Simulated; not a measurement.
# Li2S2Rb2, PBE: a self-consistent calculation at fixed positions

Program: an electronic-structure code (development build), plane waves with its own PAW datasets. The cell is disordered. It was generated, and needn't be a real material.

## Input

Lengths are in Å, energies in eV and positions fractional. Keys for the starting density, mixing and convergence are left out.

```yaml
crystal:
  lattice:
    - [4.755579, 0.580505, -0.52367]
    - [0.432078, 5.250164, -0.362274]
    - [0.903179, 1.469164, 6.32493]
  atoms:
    - { symbol: Li, position: [0.83379, 0.376766, 0.105988] }
    - { symbol: Li, position: [0.315358, 0.078523, 0.234738] }
    - { symbol: S, position: [0.950137, 0.820835, 0.36063] }
    - { symbol: S, position: [0.703447, 0.97629, 0.982615] }
    - { symbol: Rb, position: [0.28927, 0.666198, 0.86054] }
    - { symbol: Rb, position: [0.890611, 0.289014, 0.587668] }
kpoints:
  mp_grid: { grid: [4, 4, 3], shift: [0.5, 0.0, 0.0] }
magnetization:
  spin_polarized: false
scf:
  occupations: { method: fermi_dirac }
  lower_state_search: "off"
hamiltonian:
  pseudopotentials: { kind: paw }
  xc: pbe
basis:
  ecutwfc: 420
```

## Result

- Free energy: -8750.9054 eV per cell, -1458.4842 eV per atom (its zero depends on the PAW datasets)
- Energy extrapolated to zero smearing: -8750.8759 eV per cell
- Valence electrons: 36
- k-points at the start of the run: 24
- Spin: not polarised

Electrons near each atom are the smooth valence density's integral over a sphere (radii in Å: Li 1.40, S 1.32, Rb 1.40). The spheres may overlap, only waves up to 11 Å⁻¹ are summed, and the values aren't ionic charges.

| Atom | Electrons |
|---|---|
| Li 1 | 2.43 |
| Li 2 | 2.63 |
| S 3 | 5.21 |
| S 4 | 5.27 |
| Rb 5 | 7.50 |
| Rb 6 | 7.53 |

Long-wave Fourier components of the smooth valence density, as the integral over the cell of the density times exp(-iG·r), in electrons:

| h k l | d, Å | Re | Im |
|---|---|---|---|
| 0 0 1 | 6.461 | 2.45 | 1.98 |
| 0 1 0 | 5.099 | 2.43 | 1.71 |
| 1 0 0 | 4.713 | 6.55 | 3.48 |
| 0 1 1 | 4.355 | 1.43 | 0.04 |
| 1 1 0 | 3.871 | 5.36 | 0.64 |
| 1 0 1 | 3.852 | -5.42 | -3.82 |
| 1 0 -1 | 3.765 | -8.87 | -0.66 |
| 0 1 -1 | 3.724 | 1.21 | 8.69 |
| 1 1 1 | 3.549 | 0.80 | 9.59 |
| 0 0 2 | 3.230 | 2.28 | 1.93 |
| 1 -1 0 | 3.158 | -6.98 | 4.22 |
| 1 1 -1 | 3.132 | -0.80 | -1.48 |
| 0 1 2 | 2.950 | -10.4 | -0.46 |
| 1 -1 -1 | 2.935 | 5.30 | 7.15 |

This state isn't known to be the ground state.
